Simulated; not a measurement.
# RbCd4As3, PBE: a self-consistent calculation at fixed positions

Program: an electronic-structure code (development build), plane waves with its own PAW datasets. The cell is strained, with displaced atoms. It was generated, and needn't be a real material.

## Input

Lengths are in Å, energies in eV and positions fractional. Keys for the starting density, mixing and convergence are left out.

```yaml
crystal:
  lattice:
    - [4.532072, -0.000143, -0.005344]
    - [-2.26616, 3.933849, 0.012074]
    - [-2.280783, 1.341208, 12.502905]
  atoms:
    - { symbol: Rb, position: [0.584757, 0.560629, 0.490683] }
    - { symbol: Cd, position: [0.112473, 0.957507, 0.242467] }
    - { symbol: Cd, position: [0.95088, 0.058442, 0.749627] }
    - { symbol: Cd, position: [0.305911, 0.691185, 0.920224] }
    - { symbol: Cd, position: [0.714522, 0.327457, 0.093573] }
    - { symbol: As, position: [0.280278, 0.763832, 0.694119] }
    - { symbol: As, position: [0.82643, 0.284186, 0.325838] }
    - { symbol: As, position: [0.973417, 0.969245, 0.985118] }
kpoints:
  mp_grid: { grid: [5, 5, 2], shift: [0.0, 0.0, 0.5] }
magnetization:
  spin_polarized: false
scf:
  occupations: { method: fermi_dirac }
  lower_state_search: "off"
hamiltonian:
  pseudopotentials: { kind: paw }
  xc: pbe
basis:
  ecutwfc: 420
```

## Result

- Free energy: -50855.0011 eV per cell, -6356.8751 eV per atom (its zero depends on the PAW datasets)
- Energy extrapolated to zero smearing: -50854.9795 eV per cell
- Valence electrons: 134
- k-points at the start of the run: 25
- Spin: not polarised

Electrons near each atom are the smooth valence density's integral over a sphere (radii in Å: Rb 1.40, Cd 1.40, As 1.40). The spheres may overlap, only waves up to 11 Å⁻¹ are summed, and the values aren't ionic charges.

| Atom | Electrons |
|---|---|
| Rb 1 | 7.48 |
| Cd 2 | 18.66 |
| Cd 3 | 18.73 |
| Cd 4 | 18.72 |
| Cd 5 | 18.64 |
| As 6 | 14.00 |
| As 7 | 13.95 |
| As 8 | 14.04 |

Long-wave Fourier components of the smooth valence density, as its integral over the cell times exp(-iG·r), in electrons:

| h k l | d, Å | Re | Im |
|---|---|---|---|
| 0 0 1 | 12.497 | 28.4 | 0.19 |
| 0 0 2 | 6.248 | -17.2 | 2.44 |
| 0 0 3 | 4.166 | 24.2 | -1.84 |
| 0 1 0 | 3.910 | 21.5 | 3.82 |
| 1 -1 -1 | 3.908 | 27.2 | -5.54 |
| 1 0 0 | 3.906 | 27.8 | -1.20 |
| 0 1 1 | 3.854 | -19.0 | 8.28 |
| 1 0 -1 | 3.843 | -13.1 | 0.88 |
| 1 -1 0 | 3.840 | -8.38 | 0.13 |
| 1 -1 -2 | 3.628 | 20.5 | -0.35 |
| 1 0 1 | 3.622 | 26.9 | -5.25 |
| 0 1 -1 | 3.621 | 31.7 | -2.31 |
| 0 1 2 | 3.490 | -34.6 | 4.99 |
| 1 0 -2 | 3.478 | -32.3 | 5.41 |

This state isn't known to be the ground state.
